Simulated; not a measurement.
# Cd2C2O6, r2SCAN: a self-consistent calculation at fixed positions

Program: an electronic-structure code (development build), plane waves with its own PAW datasets. The cell matches entry 1011341 of the Crystallography Open Database, at 1.018 times its volume per atom.

## Input

Lengths are in Å, energies in eV and positions fractional. Keys for the starting density, mixing and convergence are left out.

```yaml
crystal:
  lattice:
    - [1.986743, -4.52594, 0.0]
    - [1.986743, -1.826902, -4.14083]
    - [4.161815, 1.826902, 4.14083]
  atoms:
    - { symbol: Cd, position: [0.0, 0.0, 0.0] }
    - { symbol: Cd, position: [0.5, 0.0, 0.5] }
    - { symbol: C, position: [0.75, 0.5, 0.75] }
    - { symbol: C, position: [0.25, 0.5, 0.25] }
    - { symbol: O, position: [0.25, 0.5, 0.75] }
    - { symbol: O, position: [0.25, 0.0, 0.75] }
    - { symbol: O, position: [0.75, 0.0, 0.75] }
    - { symbol: O, position: [0.75, 0.5, 0.25] }
    - { symbol: O, position: [0.75, 0.0, 0.25] }
    - { symbol: O, position: [0.25, 0.0, 0.25] }
kpoints:
  mp_grid: { grid: [4, 5, 4], shift: [0.5, 0.5, 0.0] }
magnetization:
  spin_polarized: false
scf:
  occupations: { method: fermi_dirac, width: 0.0661 }
  lower_state_search: "off"
hamiltonian:
  pseudopotentials: { kind: paw }
  xc: r2scan
basis:
  ecutwfc: 500
```

## Result

- Free energy: -20416.0529 eV per cell, -2041.6053 eV per atom (its zero depends on the PAW datasets)
- Energy extrapolated to zero smearing: -20416.0047 eV per cell
- Valence electrons: 84
- k-points at the start of the run: 40
- Spin: not polarised

Electrons near each atom are the smooth valence density's integral over a sphere (radii in Å: Cd 1.40, C 1.06, O 0.95). The spheres may overlap, only waves up to 11 Å⁻¹ are summed, and the values aren't ionic charges.

| Atom | Electrons |
|---|---|
| Cd 1 | 19.79 |
| Cd 2 | 19.79 |
| C 3 | 2.68 |
| C 4 | 2.68 |
| O 5 | 5.55 |
| O 6 | 5.55 |
| O 7 | 5.55 |
| O 8 | 5.55 |
| O 9 | 5.55 |
| O 10 | 5.55 |

Long-wave Fourier components of the smooth valence density, as its integral over the cell times exp(-iG·r), in electrons:

| h k l | d, Å | Re | Im |
|---|---|---|---|
| 1 1 -1 | 3.792 | 35.3 | 0.00 |
| 0 1 0 | 3.792 | 35.3 | 0.00 |
| 1 0 1 | 3.792 | 35.3 | 0.00 |
| 0 1 -2 | 2.955 | 21.3 | 0.00 |
| 1 0 -1 | 2.955 | 21.3 | 0.00 |
| 1 1 1 | 2.955 | 21.3 | 0.00 |
| 0 0 2 | 2.723 | -3.10 | 0.00 |
| 2 1 0 | 2.471 | 18.2 | 0.00 |
| 1 2 -1 | 2.471 | 18.2 | 0.00 |
| 1 -1 1 | 2.471 | 18.2 | 0.00 |
| 2 2 0 | 2.070 | -1.37 | 0.00 |
| 0 2 -2 | 2.070 | -1.36 | 0.00 |
| 2 0 0 | 2.070 | -1.37 | 0.00 |
| 2 2 -2 | 1.896 | 35.5 | 0.00 |

This state isn't known to be the ground state.
